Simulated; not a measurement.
# YO6Ba2Nb, a composed functional: a self-consistent calculation at fixed positions

Program: an electronic-structure code (development build), plane waves with its own PAW datasets. The cell matches entry 1528502 of the Crystallography Open Database, at 1.002 times its volume per atom.

## Input

Lengths are in Å, energies in eV and positions fractional. Keys for the starting density, mixing and convergence are left out.

```yaml
crystal:
  lattice:
    - [0.0, 4.218676, 4.218676]
    - [4.218676, 0.0, 4.218676]
    - [4.218676, 4.218676, 0.0]
  atoms:
    - { symbol: "Y", position: [0.0, 0.0, 0.0] }
    - { symbol: O, position: [0.7335, 0.2665, 0.2665] }
    - { symbol: O, position: [0.2665, 0.7335, 0.2665] }
    - { symbol: O, position: [0.2665, 0.7335, 0.7335] }
    - { symbol: O, position: [0.7335, 0.2665, 0.7335] }
    - { symbol: O, position: [0.2665, 0.2665, 0.7335] }
    - { symbol: O, position: [0.7335, 0.7335, 0.2665] }
    - { symbol: Ba, position: [0.25, 0.25, 0.25] }
    - { symbol: Ba, position: [0.75, 0.75, 0.75] }
    - { symbol: Nb, position: [0.5, 0.5, 0.5] }
kpoints:
  mp_grid: { grid: [2, 2, 2], shift: [0, 0, 0] }
magnetization:
  spin_polarized: false
scf:
  occupations: { method: fermi_dirac, width: 0.0116 }
hamiltonian:
  pseudopotentials: { kind: paw }
  xc: { preset: r2scan0, exx: 0.187 }
basis:
  ecutwfc: 500
```

## Result

The hybrid ran on the mesh above. Its free energy and density were then corrected to a 4×4×4 mesh, by adding the change that an r2SCAN run showed between the two meshes.

- Free energy: -23779.5759 eV per cell, -2377.9576 eV per atom (its zero depends on the PAW datasets)
- Valence electrons: 80
- k-points at the start of the run: 3
- Spin: not polarised

Electrons near each atom are the smooth valence density's integral over a sphere (radii in Å: Y 1.40, O 0.95, Ba 1.40, Nb 1.40). The spheres may overlap, only waves up to 11 Å⁻¹ are summed, and the values aren't ionic charges.

| Atom | Electrons |
|---|---|
| Y 1 | 9.07 |
| O 2 | 5.79 |
| O 3 | 5.79 |
| O 4 | 5.79 |
| O 5 | 5.79 |
| O 6 | 5.79 |
| O 7 | 5.79 |
| Ba 8 | 7.33 |
| Ba 9 | 7.33 |
| Nb 10 | 12.11 |

Long-wave Fourier components of the smooth valence density, as its integral over the cell times exp(-iG·r), in electrons:

| h k l | d, Å | Re | Im |
|---|---|---|---|
| 0 0 1 | 4.871 | -5.16 | 0.00 |
| 0 1 0 | 4.871 | -5.16 | 0.00 |
| 1 0 0 | 4.871 | -5.16 | 0.00 |
| 1 1 1 | 4.871 | -5.16 | 0.00 |
| 0 1 1 | 4.219 | 15.8 | 0.00 |
| 1 0 1 | 4.219 | 15.8 | 0.00 |
| 1 1 0 | 4.219 | 15.8 | 0.00 |
| 0 1 -1 | 2.983 | 9.71 | 0.00 |
| 1 0 -1 | 2.983 | 9.71 | 0.00 |
| 1 1 2 | 2.983 | 9.71 | 0.00 |
| 1 2 1 | 2.983 | 9.71 | 0.00 |
| 1 -1 0 | 2.983 | 9.71 | 0.00 |
| 2 1 1 | 2.983 | 9.71 | 0.00 |
| 1 1 -1 | 2.544 | -0.27 | 0.00 |

This state isn't known to be the ground state.
